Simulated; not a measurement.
# As6In4Zr3, PBE: a self-consistent calculation at fixed positions

Program: an electronic-structure code (development build), plane waves with its own PAW datasets. The cell is a known structure type with other elements put in, then strained and with its atoms displaced. It was generated, and needn't be a real material.

## Input

Lengths are in Å, energies in eV and positions fractional. Keys for the starting density, mixing and convergence are left out.

```yaml
crystal:
  lattice:
    - [2.054701, 3.601487, -0.039502]
    - [-1.946056, 3.53876, -0.005064]
    - [-0.205656, -2.506685, 19.864055]
  atoms:
    - { symbol: As, position: [0.992973, 0.005228, 0.000854] }
    - { symbol: In, position: [0.544853, 0.525489, 0.615289] }
    - { symbol: As, position: [0.399663, 0.40212, 0.163329] }
    - { symbol: Zr, position: [0.907215, 0.898502, 0.74744] }
    - { symbol: As, position: [0.225073, 0.226057, 0.659382] }
    - { symbol: In, position: [0.436563, 0.460538, 0.338868] }
    - { symbol: As, position: [0.612807, 0.603547, 0.830924] }
    - { symbol: As, position: [0.511815, 0.488469, 0.491729] }
    - { symbol: In, position: [0.079955, 0.062104, 0.219499] }
    - { symbol: As, position: [0.123544, 0.076305, 0.334753] }
    - { symbol: In, position: [0.142792, 0.184794, 0.463287] }
    - { symbol: Zr, position: [0.27189, 0.338805, 0.913667] }
    - { symbol: Zr, position: [0.694919, 0.700192, 0.079784] }
kpoints:
  mp_grid: { grid: [5, 5, 1], shift: [0.5, 0.0, 0.0] }
magnetization:
  spin_polarized: false
scf:
  occupations: { method: fermi_dirac }
  lower_state_search: "off"
hamiltonian:
  pseudopotentials: { kind: paw }
  xc: pbe
basis:
  ecutwfc: 420
```

## Result

- Free energy: -64077.7131 eV per cell, -4929.0549 eV per atom (its zero depends on the PAW datasets)
- Energy extrapolated to zero smearing: -64077.5528 eV per cell
- Valence electrons: 178
- k-points at the start of the run: 13
- Spin: not polarised

Electrons near each atom are the smooth valence density's integral over a sphere (radii in Å: As 1.40, In 1.40, Zr 1.40). The spheres may overlap, only waves up to 11 Å⁻¹ are summed, and the values aren't ionic charges.

| Atom | Electrons |
|---|---|
| As 1 | 14.18 |
| In 2 | 11.80 |
| As 3 | 14.33 |
| Zr 4 | 9.88 |
| As 5 | 14.41 |
| In 6 | 12.07 |
| As 7 | 14.18 |
| As 8 | 14.59 |
| In 9 | 11.85 |
| As 10 | 15.03 |
| In 11 | 11.91 |
| Zr 12 | 9.81 |
| Zr 13 | 9.91 |

Long-wave Fourier components of the smooth valence density, as its integral over the cell times exp(-iG·r), in electrons:

| h k l | d, Å | Re | Im |
|---|---|---|---|
| 0 0 1 | 19.846 | -6.76 | -6.53 |
| 0 0 2 | 9.923 | -2.72 | 0.17 |
| 0 0 3 | 6.615 | 3.47 | -1.97 |
| 0 0 4 | 4.962 | -5.35 | 4.87 |
| 0 0 5 | 3.969 | -1.87 | -6.24 |
| 1 1 -1 | 3.565 | -6.87 | 30.0 |
| 1 1 0 | 3.538 | 28.6 | -20.2 |
| 1 0 0 | 3.525 | -8.52 | -25.1 |
| 1 0 -1 | 3.519 | 28.6 | 20.7 |
| 1 1 -2 | 3.480 | -6.36 | -9.55 |
| 0 1 0 | 3.440 | -11.9 | -23.7 |
| 1 0 1 | 3.424 | -4.32 | 9.58 |
| 0 1 -1 | 3.418 | 22.9 | 25.3 |
| 1 0 -2 | 3.409 | -6.02 | -1.43 |

This state isn't known to be the ground state.
